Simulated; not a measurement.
# Sr2PdO3, PBE: a self-consistent calculation at fixed positions

Program: an electronic-structure code (development build), plane waves with its own PAW datasets. The cell is disordered. It was generated, and needn't be a real material.

## Input

Lengths are in Å, energies in eV and positions fractional. Keys for the starting density, mixing and convergence are left out.

```yaml
crystal:
  lattice:
    - [4.023581, 1.353793, -1.153477]
    - [-0.220941, 4.209283, -0.052484]
    - [0.335896, -0.859955, 5.498952]
  atoms:
    - { symbol: Sr, position: [0.338264, 0.436056, 0.15999] }
    - { symbol: Sr, position: [0.647864, 0.781915, 0.831926] }
    - { symbol: Pd, position: [0.999612, 0.148122, 0.651494] }
    - { symbol: O, position: [0.48631, 0.28376, 0.58905] }
    - { symbol: O, position: [0.338107, 0.965531, 0.421119] }
    - { symbol: O, position: [0.947485, 0.189425, 0.268518] }
kpoints:
  mp_grid: { grid: [4, 5, 4], shift: [0.0, 0.5, 0.5] }
magnetization:
  spin_polarized: false
scf:
  occupations: { method: fermi_dirac }
  lower_state_search: "off"
hamiltonian:
  pseudopotentials: { kind: paw }
  xc: pbe
basis:
  ecutwfc: 420
```

## Result

- Free energy: -15758.7811 eV per cell, -2626.4635 eV per atom (its zero depends on the PAW datasets)
- Energy extrapolated to zero smearing: -15758.7066 eV per cell
- Valence electrons: 56
- k-points at the start of the run: 40
- Spin: not polarised

Electrons near each atom are the smooth valence density's integral over a sphere (radii in Å: Sr 1.40, Pd 1.40, O 0.95). The spheres may overlap, only waves up to 11 Å⁻¹ are summed, and the values aren't ionic charges.

| Atom | Electrons |
|---|---|
| Sr 1 | 8.18 |
| Sr 2 | 8.24 |
| Pd 3 | 17.46 |
| O 4 | 5.57 |
| O 5 | 5.56 |
| O 6 | 5.55 |

Long-wave Fourier components of the smooth valence density, as the integral over the cell of the density times exp(-iG·r), in electrons:

| h k l | d, Å | Re | Im |
|---|---|---|---|
| 0 0 1 | 5.364 | -11.4 | 7.74 |
| 1 0 0 | 4.144 | 4.29 | -3.36 |
| 0 1 0 | 4.042 | 9.66 | -16.4 |
| 1 0 -1 | 3.689 | 3.21 | -1.08 |
| 0 1 -1 | 3.415 | -10.3 | 3.87 |
| 1 1 0 | 3.299 | 5.86 | -10.5 |
| 1 1 -1 | 3.213 | -11.7 | 8.13 |
| 0 1 1 | 3.069 | -8.32 | 16.0 |
| 1 0 1 | 2.981 | -10.5 | 6.84 |
| 0 0 2 | 2.682 | -7.51 | -9.38 |
| 1 -1 0 | 2.608 | 10.4 | 10.9 |
| 1 1 1 | 2.529 | -0.18 | 5.83 |
| 1 0 -2 | 2.514 | -4.50 | 3.67 |
| 1 1 -2 | 2.416 | -7.31 | 13.8 |

This state isn't known to be the ground state.
